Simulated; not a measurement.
# InMg2, r2SCAN: a self-consistent calculation at fixed positions

Program: an electronic-structure code (development build), plane waves with its own PAW datasets. The cell is a known structure type with other elements put in, at an estimated volume. It was generated, and needn't be a real material.

## Input

Lengths are in Å, energies in eV and positions fractional. Keys for the starting density, mixing and convergence are left out.

```yaml
crystal:
  lattice:
    - [0.0, 3.410186, 3.410186]
    - [3.410186, 0.0, 3.410186]
    - [3.410186, 3.410186, 0.0]
  atoms:
    - { symbol: In, position: [0.0, 0.0, 0.0] }
    - { symbol: Mg, position: [0.25, 0.25, 0.25] }
    - { symbol: Mg, position: [0.75, 0.75, 0.75] }
kpoints:
  mp_grid: { grid: [5, 5, 5], shift: [0.0, 0.0, 0.0] }
magnetization:
  spin_polarized: false
scf:
  occupations: { method: fermi_dirac }
  lower_state_search: "off"
hamiltonian:
  pseudopotentials: { kind: paw }
  xc: r2scan
basis:
  ecutwfc: 500
```

## Result

- Free energy: -9464.8689 eV per cell, -3154.9563 eV per atom (its zero depends on the PAW datasets)
- Energy extrapolated to zero smearing: -9464.8481 eV per cell
- Valence electrons: 33
- k-points at the start of the run: 10
- Spin: not polarised

Electrons near each atom are the smooth valence density's integral over a sphere (radii in Å: In 1.40, Mg 1.40). The spheres may overlap, only waves up to 11 Å⁻¹ are summed, and the values aren't ionic charges.

| Atom | Electrons |
|---|---|
| In 1 | 11.58 |
| Mg 2 | 8.81 |
| Mg 3 | 8.81 |

Long-wave Fourier components of the smooth valence density, as the integral over the cell of the density times exp(-iG·r), in electrons:

| h k l | d, Å | Re | Im |
|---|---|---|---|
| 0 0 1 | 3.938 | 9.28 | 0.00 |
| 0 1 0 | 3.938 | 9.28 | 0.00 |
| 1 0 0 | 3.938 | 9.28 | 0.00 |
| 1 1 1 | 3.938 | 9.28 | 0.00 |
| 0 1 1 | 3.410 | -6.43 | 0.00 |
| 1 0 1 | 3.410 | -6.43 | 0.00 |
| 1 1 0 | 3.410 | -6.43 | 0.00 |
| 0 1 -1 | 2.411 | 18.7 | 0.00 |
| 1 0 -1 | 2.411 | 18.7 | 0.00 |
| 1 1 2 | 2.411 | 18.7 | 0.00 |
| 1 2 1 | 2.411 | 18.7 | 0.00 |
| 1 -1 0 | 2.411 | 18.7 | 0.00 |
| 2 1 1 | 2.411 | 18.7 | 0.00 |
| 0 1 2 | 2.056 | 4.83 | 0.00 |

This state isn't known to be the ground state.
